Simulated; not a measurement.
# Gd2Cd4O8I2Pb, PBE: a self-consistent calculation at fixed positions

Program: an electronic-structure code (development build), plane waves with its own PAW datasets. The cell is a crystal's, with a point defect. It was generated, and needn't be a real material.

## Input

Lengths are in Å, energies in eV and positions fractional. Keys for the starting density, mixing and convergence are left out.

```yaml
crystal:
  lattice:
    - [8.002498, -0.013115, 0.042473]
    - [-0.006558, 3.979567, 0.091867]
    - [4.053062, 0.217582, 9.509931]
  atoms:
    - { symbol: Gd, position: [0.017391, 0.010043, 0.020235], spin: 7.0 }
    - { symbol: Gd, position: [0.50934, 0.995142, 0.010172], spin: 7.0 }
    - { symbol: Cd, position: [0.380664, 0.479577, 0.753265] }
    - { symbol: Cd, position: [0.874898, 0.476001, 0.742306] }
    - { symbol: Cd, position: [0.106628, 0.518302, 0.251532] }
    - { symbol: Cd, position: [0.616158, 0.503096, 0.263612] }
    - { symbol: O, position: [0.327955, 0.978532, 0.849408] }
    - { symbol: O, position: [0.837745, 0.016796, 0.843067] }
    - { symbol: O, position: [0.059965, 0.474717, 0.848342] }
    - { symbol: O, position: [0.584479, 0.458919, 0.855293] }
    - { symbol: O, position: [0.181367, 0.010421, 0.158421] }
    - { symbol: O, position: [0.68747, 0.028015, 0.149539] }
    - { symbol: O, position: [0.455267, 0.527803, 0.133727] }
    - { symbol: O, position: [0.943503, 0.492872, 0.12819] }
    - { symbol: I, position: [0.239239, 0.939639, 0.501861] }
    - { symbol: I, position: [0.741414, 0.034745, 0.497252] }
    - { symbol: Pb, position: [0.572924, 0.484065, 0.506407] }
kpoints:
  mp_grid: { grid: [3, 5, 2], shift: [0.0, 0.0, 0.0] }
magnetization:
  spin_polarized: true
scf:
  occupations: { method: fermi_dirac }
hamiltonian:
  pseudopotentials: { kind: paw }
  xc: pbe
basis:
  ecutwfc: 420
```

## Result

- Free energy: -83147.0250 eV per cell, -4891.0015 eV per atom (its zero depends on the PAW datasets)
- Energy extrapolated to zero smearing: -83146.8969 eV per cell
- Valence electrons: 212
- k-points at the start of the run: 16
- Spin: collinear

Electrons near each atom are the smooth valence density's integral over a sphere (radii in Å: Gd 1.40, Cd 1.40, O 0.95, I 1.40, Pb 1.40). The spheres may overlap, only waves up to 11 Å⁻¹ are summed, and the values aren't ionic charges. The spin moments are the program's own, from other spheres that don't overlap.

| Atom | Electrons | Spin moment, μB |
|---|---|---|
| Gd 1 | 15.79 | 6.72 |
| Gd 2 | 15.75 | 6.67 |
| Cd 3 | 18.98 | -0.03 |
| Cd 4 | 18.84 | -0.06 |
| Cd 5 | 18.72 | -0.01 |
| Cd 6 | 18.93 | -0.01 |
| O 7 | 5.57 | -0.21 |
| O 8 | 5.51 | -0.50 |
| O 9 | 5.48 | -0.56 |
| O 10 | 5.56 | -0.34 |
| O 11 | 5.63 | -0.09 |
| O 12 | 5.56 | -0.21 |
| O 13 | 5.60 | -0.24 |
| O 14 | 5.65 | -0.15 |
| I 15 | 15.08 | 0.00 |
| I 16 | 15.61 | 0.00 |
| Pb 17 | 12.89 | 0.00 |

Long-wave Fourier components of the smooth valence density, as its integral over the cell times exp(-iG·r), in electrons:

| h k l | d, Å | Re | Im |
|---|---|---|---|
| 0 0 1 | 9.481 | 14.6 | -1.92 |
| 1 0 1 | 7.401 | 11.1 | -8.85 |
| 1 0 0 | 7.344 | -9.94 | 6.88 |
| 1 0 2 | 4.986 | -11.6 | -0.99 |
| 1 0 -1 | 4.934 | 9.58 | -4.34 |
| 0 0 2 | 4.740 | -13.6 | -4.25 |
| 2 0 1 | 4.001 | -18.6 | 1.70 |
| 0 1 0 | 3.976 | -22.2 | -4.22 |
| 0 1 1 | 3.729 | 18.5 | -5.87 |
| 2 0 2 | 3.701 | 2.02 | -18.5 |
| 2 0 0 | 3.672 | 14.5 | -14.2 |
| 0 1 -1 | 3.607 | 4.01 | 0.39 |
| 1 -1 0 | 3.529 | -2.43 | -6.12 |
| 1 1 1 | 3.525 | -13.4 | 0.52 |

This state isn't known to be the ground state.
